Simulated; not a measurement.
# KAlS2O8, PBE: a self-consistent calculation at fixed positions

Program: an electronic-structure code (development build), plane waves with its own PAW datasets. The cell is a slab in vacuum. It was generated, and needn't be a real material.

## Input

Lengths are in Å, energies in eV and positions fractional. Keys for the starting density, mixing and convergence are left out.

```yaml
crystal:
  lattice:
    - [4.589936, 0.0, 0.0]
    - [-2.47767, -4.094285, 0.0]
    - [0.0, 0.0, 16.081649]
  atoms:
    - { symbol: K, position: [0.99975, 0.96233, 0.43538] }
    - { symbol: Al, position: [0.996629, 0.948411, 0.180847] }
    - { symbol: S, position: [0.656115, 0.340579, 0.048217] }
    - { symbol: S, position: [0.373057, 0.657245, 0.330782] }
    - { symbol: O, position: [0.707046, 0.398782, 0.459051] }
    - { symbol: O, position: [0.235869, 0.611773, 0.438803] }
    - { symbol: O, position: [0.349508, 0.34715, 0.104841] }
    - { symbol: O, position: [0.935399, 0.622814, 0.106435] }
    - { symbol: O, position: [0.70947, 0.075149, 0.104449] }
    - { symbol: O, position: [0.315051, 0.343201, 0.28819] }
    - { symbol: O, position: [0.663549, 0.993012, 0.293471] }
    - { symbol: O, position: [0.964354, 0.615179, 0.290687] }
kpoints:
  mp_grid: { grid: [5, 5, 1], shift: [0.0, 0.5, 0.0] }
magnetization:
  spin_polarized: false
scf:
  occupations: { method: fermi_dirac }
  lower_state_search: "off"
hamiltonian:
  pseudopotentials: { kind: paw }
  xc: pbe
basis:
  ecutwfc: 420
```

## Result

- Free energy: -8406.6387 eV per cell, -700.5532 eV per atom (its zero depends on the PAW datasets)
- Energy extrapolated to zero smearing: -8406.5120 eV per cell
- Valence electrons: 72
- k-points at the start of the run: 13
- Spin: not polarised

Electrons near each atom are the smooth valence density's integral over a sphere (radii in Å: K 1.40, Al 1.40, S 1.32, O 0.95). The spheres may overlap, only waves up to 11 Å⁻¹ are summed, and the values aren't ionic charges.

| Atom | Electrons |
|---|---|
| K 1 | 7.97 |
| Al 2 | 1.96 |
| S 3 | 6.66 |
| S 4 | 7.13 |
| O 5 | 5.25 |
| O 6 | 5.42 |
| O 7 | 5.65 |
| O 8 | 5.84 |
| O 9 | 5.69 |
| O 10 | 5.77 |
| O 11 | 5.69 |
| O 12 | 5.48 |

Long-wave Fourier components of the smooth valence density, as its integral over the cell times exp(-iG·r), in electrons:

| h k l | d, Å | Re | Im |
|---|---|---|---|
| 0 0 1 | 16.082 | -5.89 | -44.7 |
| 0 0 2 | 8.041 | 4.07 | 4.06 |
| 0 0 3 | 5.361 | 1.65 | -21.9 |
| 0 1 0 | 4.094 | -8.38 | -1.66 |
| 1 -1 0 | 4.079 | -1.24 | -2.63 |
| 0 0 4 | 4.020 | -3.65 | -10.2 |
| 0 1 1 | 3.968 | 0.59 | -3.24 |
| 0 1 -1 | 3.968 | -0.33 | -11.9 |
| 1 -1 1 | 3.954 | 0.60 | -2.75 |
| 1 -1 -1 | 3.954 | -2.73 | -3.22 |
| 1 0 0 | 3.927 | 2.74 | 4.00 |
| 1 0 1 | 3.815 | -4.09 | 4.22 |
| 1 0 -1 | 3.815 | -5.37 | 6.48 |
| 0 1 2 | 3.648 | -9.50 | -2.90 |

This state isn't known to be the ground state.
